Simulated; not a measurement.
# W4Cu4Te4, r2SCAN with spin-orbit coupling: a self-consistent calculation at fixed positions

Program: an electronic-structure code (development build), plane waves with its own PAW datasets. The cell is a known structure type with other elements put in, at an estimated volume. It was generated, and needn't be a real material.

## Input

Lengths are in Å, energies in eV and positions fractional. Keys for the starting density, mixing and convergence are left out.

```yaml
crystal:
  lattice:
    - [5.728922, 0.0, 0.0]
    - [0.0, 3.877287, 0.0]
    - [0.0, 0.0, 11.850269]
  atoms:
    - { symbol: W, position: [0.37413, 0.25, 0.65349] }
    - { symbol: W, position: [0.12587, 0.75, 0.15349] }
    - { symbol: W, position: [0.87413, 0.25, 0.84651] }
    - { symbol: W, position: [0.62587, 0.75, 0.34651] }
    - { symbol: Cu, position: [0.92535, 0.25, 0.53337] }
    - { symbol: Cu, position: [0.57465, 0.75, 0.03337] }
    - { symbol: Cu, position: [0.42535, 0.25, 0.96663] }
    - { symbol: Cu, position: [0.07465, 0.75, 0.46663] }
    - { symbol: Te, position: [0.17383, 0.25, 0.3779] }
    - { symbol: Te, position: [0.32617, 0.75, 0.8779] }
    - { symbol: Te, position: [0.67383, 0.25, 0.1221] }
    - { symbol: Te, position: [0.82617, 0.75, 0.6221] }
kpoints:
  mp_grid: { grid: [3, 5, 2], shift: [0.5, 0.5, 0.0] }
magnetization:
  noncollinear: true
  spin_orbit: true
scf:
  occupations: { method: fermi_dirac }
hamiltonian:
  pseudopotentials: { kind: paw_fr }
  xc: r2scan
basis:
  ecutwfc: 500
```

## Result

- Free energy: -95917.9194 eV per cell, -7993.1600 eV per atom (its zero depends on the PAW datasets)
- Energy extrapolated to zero smearing: -95917.6541 eV per cell
- Valence electrons: 196
- k-points at the start of the run: 12
- Spin: spinor wavefunctions, with every site's spin moment under 0.01 μB

Electrons near each atom are the smooth valence density's integral over a sphere (radii in Å: W 1.40, Cu 1.40, Te 1.40). The spheres may overlap, only waves up to 11 Å⁻¹ are summed, and the values aren't ionic charges.

| Atom | Electrons |
|---|---|
| W 1 | 11.81 |
| W 2 | 11.81 |
| W 3 | 11.81 |
| W 4 | 11.81 |
| Cu 5 | 19.47 |
| Cu 6 | 19.47 |
| Cu 7 | 19.47 |
| Cu 8 | 19.47 |
| Te 9 | 14.35 |
| Te 10 | 14.35 |
| Te 11 | 14.35 |
| Te 12 | 14.35 |

Long-wave Fourier components of the smooth valence density, as its integral over the cell times exp(-iG·r), in electrons:

| h k l | d, Å | Re | Im |
|---|---|---|---|
| 0 0 2 | 5.925 | 49.8 | 0.00 |
| 1 0 1 | 5.158 | -59.6 | 0.00 |
| 1 0 -1 | 5.158 | -59.6 | 0.00 |
| 1 0 2 | 4.119 | 27.7 | 0.00 |
| 1 0 -2 | 4.119 | -27.7 | 0.00 |
| 0 1 1 | 3.685 | 11.9 | 0.00 |
| 0 1 -1 | 3.685 | -11.9 | 0.00 |
| 1 0 3 | 3.252 | -52.8 | 0.00 |
| 1 0 -3 | 3.252 | -52.8 | 0.00 |
| 1 1 1 | 3.099 | 10.5 | 0.00 |
| 1 1 -1 | 3.099 | 10.5 | 0.00 |
| 1 -1 1 | 3.099 | -10.5 | 0.00 |
| 1 -1 -1 | 3.099 | -10.5 | 0.00 |
| 0 0 4 | 2.963 | -19.6 | 0.00 |

A later search on this cell and these settings reached a state 206 meV per atom lower, so the state above isn't the ground state.
